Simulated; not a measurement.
# Na5SCoO2, a composed functional: a self-consistent calculation at fixed positions

Program: an electronic-structure code (development build), plane waves with its own PAW datasets. The cell matches entry 1534561 of the Crystallography Open Database, at 1.023 times its volume per atom.

## Input

Lengths are in Å, energies in eV and positions fractional. Keys for the starting density, mixing and convergence are left out.

```yaml
crystal:
  lattice:
    - [4.63214547, 0.0, 0.0]
    - [0.0, 4.63214547, 0.0]
    - [0.0, 0.0, 8.11585093]
  atoms:
    - { symbol: Na, position: [0.0, 0.0, 0.5] }
    - { symbol: S, position: [0.5, 0.5, 0.5] }
    - { symbol: Na, position: [0.0, 0.5, 0.2558] }
    - { symbol: Na, position: [0.5, 0.0, 0.2558] }
    - { symbol: Na, position: [0.0, 0.5, 0.7442] }
    - { symbol: Na, position: [0.5, 0.0, 0.7442] }
    - { symbol: Co, position: [0.0, 0.0, 0.0] }
    - { symbol: O, position: [0.0, 0.0, 0.2187] }
    - { symbol: O, position: [0.0, 0.0, 0.7813] }
kpoints:
  mp_grid: { grid: [4, 4, 3], shift: [0.5, 0.5, 0.5] }
magnetization:
  spin_polarized: false
scf:
  occupations: { method: methfessel_paxton, width: 0.1535 }
  lower_state_search: "off"
hamiltonian:
  pseudopotentials: { kind: paw }
  xc: { exchange: b88, correlation: pbe }
basis:
  ecutwfc: 420
```

## Result

- Free energy: -14622.5025 eV per cell, -1624.7225 eV per atom (its zero depends on the PAW datasets)
- Energy extrapolated to zero smearing: -14622.4883 eV per cell
- Valence electrons: 80
- k-points at the start of the run: 6
- Spin: not polarised

Electrons near each atom are the smooth valence density's integral over a sphere (radii in Å: Na 1.40, S 1.32, Co 1.39, O 0.95). The spheres may overlap, only waves up to 11 Å⁻¹ are summed, and the values aren't ionic charges.

| Atom | Electrons |
|---|---|
| Na 1 | 8.35 |
| S 2 | 5.25 |
| Na 3 | 8.34 |
| Na 4 | 8.34 |
| Na 5 | 8.34 |
| Na 6 | 8.34 |
| Co 7 | 17.27 |
| O 8 | 5.67 |
| O 9 | 5.67 |

Long-wave Fourier components of the smooth valence density, as its integral over the cell times exp(-iG·r), in electrons:

| h k l | d, Å | Re | Im |
|---|---|---|---|
| 0 0 1 | 8.116 | 3.34 | 0.00 |
| 0 1 0 | 4.632 | 28.9 | 0.00 |
| 1 0 0 | 4.632 | 28.9 | 0.00 |
| 0 0 2 | 4.058 | -13.5 | 0.00 |
| 0 1 1 | 4.023 | 12.9 | 0.00 |
| 0 1 -1 | 4.023 | 12.9 | 0.00 |
| 1 0 1 | 4.023 | 12.9 | 0.00 |
| 1 0 -1 | 4.023 | 12.9 | 0.00 |
| 1 1 0 | 3.275 | 5.01 | 0.00 |
| 1 -1 0 | 3.275 | 5.01 | 0.00 |
| 0 1 2 | 3.052 | 8.06 | 0.00 |
| 0 1 -2 | 3.052 | 8.06 | 0.00 |
| 1 0 2 | 3.052 | 8.06 | 0.00 |
| 1 0 -2 | 3.052 | 8.06 | 0.00 |

This state isn't known to be the ground state.
